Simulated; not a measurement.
# Na4Co2Ge2O8, r2SCAN: a self-consistent calculation at fixed positions

Program: an electronic-structure code (development build), plane waves with its own PAW datasets. The cell is a known structure type with other elements put in, at an estimated volume. It was generated, and needn't be a real material.

## Input

Lengths are in Å, energies in eV and positions fractional. Keys for the starting density, mixing and convergence are left out.

```yaml
crystal:
  lattice:
    - [7.07470247, 0.0, 0.0]
    - [0.0, 5.48610125, 0.0]
    - [-0.00916631, 0.0, 5.24928082]
  atoms:
    - { symbol: Na, position: [0.746, 0.695, 0.997] }
    - { symbol: Na, position: [0.246, 0.305, 0.497] }
    - { symbol: Na, position: [0.505, 0.177, 0.997] }
    - { symbol: Na, position: [0.005, 0.823, 0.497] }
    - { symbol: Co, position: [0.003, 0.192, 0.999] }
    - { symbol: Co, position: [0.503, 0.808, 0.499] }
    - { symbol: Ge, position: [0.245, 0.688, 0.0] }
    - { symbol: Ge, position: [0.745, 0.312, 0.5] }
    - { symbol: O, position: [0.724, 0.601, 0.435] }
    - { symbol: O, position: [0.224, 0.399, 0.935] }
    - { symbol: O, position: [0.556, 0.154, 0.437] }
    - { symbol: O, position: [0.056, 0.846, 0.937] }
    - { symbol: O, position: [0.935, 0.221, 0.359] }
    - { symbol: O, position: [0.435, 0.779, 0.859] }
    - { symbol: O, position: [0.286, 0.689, 0.302] }
    - { symbol: O, position: [0.786, 0.311, 0.802] }
kpoints:
  mp_grid: { grid: [3, 4, 4], shift: [0.5, 0.0, 0.5] }
magnetization:
  spin_polarized: false
scf:
  occupations: { method: fermi_dirac }
  lower_state_search: "off"
hamiltonian:
  pseudopotentials: { kind: paw }
  xc: r2scan
basis:
  ecutwfc: 500
```

## Result

- Free energy: -29370.3629 eV per cell, -1835.6477 eV per atom (its zero depends on the PAW datasets)
- Energy extrapolated to zero smearing: -29370.0867 eV per cell
- Valence electrons: 146
- k-points at the start of the run: 18
- Spin: not polarised

Electrons near each atom are the smooth valence density's integral over a sphere (radii in Å: Na 1.40, Co 1.39, Ge 1.40, O 0.95). The spheres may overlap, only waves up to 11 Å⁻¹ are summed, and the values aren't ionic charges.

| Atom | Electrons |
|---|---|
| Na 1 | 8.38 |
| Na 2 | 8.38 |
| Na 3 | 8.40 |
| Na 4 | 8.40 |
| Co 5 | 16.89 |
| Co 6 | 16.89 |
| Ge 7 | 17.13 |
| Ge 8 | 17.13 |
| O 9 | 5.91 |
| O 10 | 5.91 |
| O 11 | 5.91 |
| O 12 | 5.91 |
| O 13 | 5.92 |
| O 14 | 5.92 |
| O 15 | 5.93 |
| O 16 | 5.93 |

Long-wave Fourier components of the smooth valence density, as its integral over the cell times exp(-iG·r), in electrons:

| h k l | d, Å | Re | Im |
|---|---|---|---|
| 0 1 0 | 5.486 | -1.63 | 0.00 |
| 1 1 0 | 4.335 | 17.1 | -17.7 |
| 1 -1 0 | 4.335 | -17.1 | 17.7 |
| 1 0 -1 | 4.219 | 20.6 | -18.7 |
| 1 0 1 | 4.212 | 18.0 | -20.6 |
| 0 1 1 | 3.793 | 0.52 | 0.04 |
| 0 1 -1 | 3.793 | -0.52 | 0.04 |
| 2 0 0 | 3.537 | 2.37 | -1.89 |
| 1 1 -1 | 3.345 | 3.66 | 7.23 |
| 1 -1 -1 | 3.345 | 3.66 | 7.23 |
| 1 1 1 | 3.341 | 7.03 | 5.99 |
| 1 -1 1 | 3.341 | 7.03 | 5.99 |
| 2 1 0 | 2.973 | 41.6 | -1.33 |
| 2 -1 0 | 2.973 | 41.6 | -1.33 |

This state isn't known to be the ground state.
